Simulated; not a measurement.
# Pt4Sb8, a composed functional: a self-consistent calculation at fixed positions

Program: an electronic-structure code (development build), plane waves with its own PAW datasets. The cell matches entry 9015533 of the Crystallography Open Database, at 0.989 times its volume per atom.

## Input

Lengths are in Å, energies in eV and positions fractional. Keys for the starting density, mixing and convergence are left out.

```yaml
crystal:
  lattice:
    - [6.41615444, 0.0, 0.0]
    - [0.0, 6.41615444, 0.0]
    - [0.0, 0.0, 6.41615444]
  atoms:
    - { symbol: Pt, position: [0.0, 0.0, 0.0] }
    - { symbol: Pt, position: [0.5, 0.0, 0.5] }
    - { symbol: Pt, position: [0.5, 0.5, 0.0] }
    - { symbol: Pt, position: [0.0, 0.5, 0.5] }
    - { symbol: Sb, position: [0.375, 0.375, 0.375] }
    - { symbol: Sb, position: [0.125, 0.625, 0.875] }
    - { symbol: Sb, position: [0.875, 0.125, 0.625] }
    - { symbol: Sb, position: [0.625, 0.875, 0.125] }
    - { symbol: Sb, position: [0.625, 0.625, 0.625] }
    - { symbol: Sb, position: [0.875, 0.375, 0.125] }
    - { symbol: Sb, position: [0.125, 0.875, 0.375] }
    - { symbol: Sb, position: [0.375, 0.125, 0.875] }
kpoints:
  mp_grid: { grid: [3, 3, 3], shift: [0.5, 0.5, 0.5] }
magnetization:
  spin_polarized: false
scf:
  occupations: { method: fermi_dirac }
  lower_state_search: "off"
hamiltonian:
  pseudopotentials: { kind: paw }
  xc: { exchange: { pbe: 0.3, rpw86: 0.7 }, correlation: pbe }
basis:
  ecutwfc: 420
```

## Result

- Free energy: -102473.2987 eV per cell, -8539.4416 eV per atom (its zero depends on the PAW datasets)
- Energy extrapolated to zero smearing: -102473.2828 eV per cell
- Valence electrons: 192
- k-points at the start of the run: 4
- Spin: not polarised

Electrons near each atom are the smooth valence density's integral over a sphere (radii in Å: Pt 1.40, Sb 1.40). The spheres may overlap, only waves up to 11 Å⁻¹ are summed, and the values aren't ionic charges.

| Atom | Electrons |
|---|---|
| Pt 1 | 17.21 |
| Pt 2 | 17.21 |
| Pt 3 | 17.21 |
| Pt 4 | 17.21 |
| Sb 5 | 13.26 |
| Sb 6 | 13.26 |
| Sb 7 | 13.26 |
| Sb 8 | 13.26 |
| Sb 9 | 13.26 |
| Sb 10 | 13.26 |
| Sb 11 | 13.26 |
| Sb 12 | 13.26 |

Long-wave Fourier components of the smooth valence density, as its integral over the cell times exp(-iG·r), in electrons:

| h k l | d, Å | Re | Im |
|---|---|---|---|
| 1 1 1 | 3.704 | 22.0 | 0.00 |
| 1 1 -1 | 3.704 | 22.0 | 0.00 |
| 1 -1 1 | 3.704 | 22.0 | 0.00 |
| 1 -1 -1 | 3.704 | 22.0 | 0.00 |
| 0 0 2 | 3.208 | 46.2 | 0.00 |
| 0 2 0 | 3.208 | 46.2 | 0.00 |
| 2 0 0 | 3.208 | 46.2 | 0.00 |
| 0 2 1 | 2.869 | 48.2 | 0.00 |
| 0 2 -1 | 2.869 | -48.2 | 0.00 |
| 1 0 2 | 2.869 | 48.2 | 0.00 |
| 1 0 -2 | 2.869 | -48.2 | 0.00 |
| 2 1 0 | 2.869 | 48.2 | 0.00 |
| 2 -1 0 | 2.869 | -48.2 | 0.00 |
| 1 1 2 | 2.619 | -31.4 | 0.00 |

This state isn't known to be the ground state.
